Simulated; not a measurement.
# Sn4Sr8, a composed functional: a self-consistent calculation at fixed positions

Program: an electronic-structure code (development build), plane waves with its own PAW datasets. The cell is strained, with displaced atoms. It was generated, and needn't be a real material.

## Input

Lengths are in Å, energies in eV and positions fractional. Keys for the starting density, mixing and convergence are left out.

```yaml
crystal:
  lattice:
    - [8.038093, 0.003491, -0.067746]
    - [0.002234, 5.134939, 0.001037]
    - [-0.08126, 0.001942, 9.841264]
  atoms:
    - { symbol: Sn, position: [0.262833, 0.250157, 0.086563] }
    - { symbol: Sn, position: [0.267041, 0.698758, 0.593754] }
    - { symbol: Sn, position: [0.74545, 0.20541, 0.395012] }
    - { symbol: Sn, position: [0.745604, 0.748419, 0.890322] }
    - { symbol: Sr, position: [0.644037, 0.247095, 0.075468] }
    - { symbol: Sr, position: [0.830822, 0.751295, 0.575903] }
    - { symbol: Sr, position: [0.159335, 0.255327, 0.405706] }
    - { symbol: Sr, position: [0.340498, 0.710017, 0.898557] }
    - { symbol: Sr, position: [0.481444, 0.201876, 0.696573] }
    - { symbol: Sr, position: [0.961563, 0.736554, 0.152966] }
    - { symbol: Sr, position: [0.056279, 0.29154, 0.81564] }
    - { symbol: Sr, position: [0.479234, 0.74447, 0.317017] }
kpoints:
  mp_grid: { grid: [3, 4, 2], shift: [0.5, 0.0, 0.5] }
magnetization:
  spin_polarized: false
scf:
  occupations: { method: methfessel_paxton, width: 0.0458 }
  lower_state_search: "off"
hamiltonian:
  pseudopotentials: { kind: paw }
  xc: { exchange: r2scan, correlation: pbesol }
basis:
  ecutwfc: 500
```

## Result

- Free energy: -52693.2905 eV per cell, -4391.1075 eV per atom (its zero depends on the PAW datasets)
- Energy extrapolated to zero smearing: -52693.2905 eV per cell
- Valence electrons: 136
- k-points at the start of the run: 12
- Spin: not polarised

Electrons near each atom are the smooth valence density's integral over a sphere (radii in Å: Sn 1.40, Sr 1.40). The spheres may overlap, only waves up to 11 Å⁻¹ are summed, and the values aren't ionic charges.

| Atom | Electrons |
|---|---|
| Sn 1 | 12.45 |
| Sn 2 | 12.49 |
| Sn 3 | 12.40 |
| Sn 4 | 12.43 |
| Sr 5 | 8.11 |
| Sr 6 | 8.07 |
| Sr 7 | 8.07 |
| Sr 8 | 8.16 |
| Sr 9 | 8.05 |
| Sr 10 | 8.03 |
| Sr 11 | 8.05 |
| Sr 12 | 8.03 |

Long-wave Fourier components of the smooth valence density, as the integral over the cell of the density times exp(-iG·r), in electrons:

| h k l | d, Å | Re | Im |
|---|---|---|---|
| 0 0 1 | 9.840 | 1.99 | 2.34 |
| 1 0 0 | 8.037 | -4.99 | -3.09 |
| 1 0 -1 | 6.276 | -5.46 | 0.61 |
| 1 0 1 | 6.175 | 2.76 | -1.18 |
| 0 1 0 | 5.135 | -3.02 | 0.19 |
| 0 0 2 | 4.920 | 10.3 | 2.85 |
| 0 1 1 | 4.553 | -17.6 | -5.61 |
| 0 1 -1 | 4.552 | 13.0 | 2.01 |
| 1 1 0 | 4.329 | -8.08 | 8.37 |
| 1 -1 0 | 4.325 | 2.49 | 8.04 |
| 1 0 -2 | 4.228 | 19.9 | 0.73 |
| 1 0 2 | 4.165 | -16.0 | -0.04 |
| 2 0 0 | 4.019 | -28.7 | 3.82 |
| 1 1 -1 | 3.975 | -16.6 | 4.59 |

This state isn't known to be the ground state.
